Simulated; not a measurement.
# Cr2AlB2, PBE: a self-consistent calculation at fixed positions

Program: an electronic-structure code (development build), plane waves with its own PAW datasets. The cell matches entry 4343334 of the Crystallography Open Database, at 1.019 times its volume per atom.

## Input

Lengths are in Å, energies in eV and positions fractional. Keys for the starting density, mixing and convergence are left out.

```yaml
crystal:
  lattice:
    - [2.955688, 0.0, 0.0]
    - [1.477844, -5.560241, 0.0]
    - [0.0, 0.0, -2.986077]
  atoms:
    - { symbol: Cr, position: [0.14686, 0.70628, 0.0] }
    - { symbol: Cr, position: [0.85314, 0.29372, 0.0] }
    - { symbol: Al, position: [0.5, 0.0, 0.5] }
    - { symbol: B, position: [0.29401, 0.41198, 0.5] }
    - { symbol: B, position: [0.70599, 0.58802, 0.5] }
kpoints:
  mp_grid: { grid: [6, 3, 6], shift: [0.5, 0.0, 0.0] }
magnetization:
  spin_polarized: false
scf:
  occupations: { method: cold, width: 0.0707 }
  lower_state_search: "off"
hamiltonian:
  pseudopotentials: { kind: paw }
  xc: pbe
basis:
  ecutwfc: 420
```

## Result

- Free energy: -7607.0794 eV per cell, -1521.4159 eV per atom (its zero depends on the PAW datasets)
- Energy extrapolated to zero smearing: -7607.0795 eV per cell
- Valence electrons: 37
- k-points at the start of the run: 36
- Spin: not polarised

Electrons near each atom are the smooth valence density's integral over a sphere (radii in Å: Cr 1.40, Al 1.40, B 1.15). The spheres may overlap, only waves up to 11 Å⁻¹ are summed, and the values aren't ionic charges.

| Atom | Electrons |
|---|---|
| Cr 1 | 14.03 |
| Cr 2 | 14.03 |
| Al 3 | 2.52 |
| B 4 | 3.41 |
| B 5 | 3.41 |

Long-wave Fourier components of the smooth valence density, as its integral over the cell times exp(-iG·r), in electrons:

| h k l | d, Å | Re | Im |
|---|---|---|---|
| 0 1 0 | 5.560 | -8.84 | 0.00 |
| 0 0 1 | 2.986 | 15.5 | 0.00 |
| 1 0 0 | 2.857 | 9.84 | 0.00 |
| 1 1 0 | 2.857 | 9.84 | 0.00 |
| 0 2 0 | 2.780 | -13.7 | 0.00 |
| 0 1 1 | 2.631 | -2.99 | 0.00 |
| 0 1 -1 | 2.631 | -2.99 | 0.00 |
| 1 2 0 | 2.311 | -12.9 | 0.00 |
| 1 -1 0 | 2.311 | -12.9 | 0.00 |
| 1 0 1 | 2.064 | 8.38 | 0.00 |
| 1 0 -1 | 2.064 | 8.38 | 0.00 |
| 1 1 1 | 2.064 | 8.38 | 0.00 |
| 1 1 -1 | 2.064 | 8.38 | 0.00 |
| 0 2 1 | 2.035 | -11.7 | 0.00 |

This state isn't known to be the ground state.
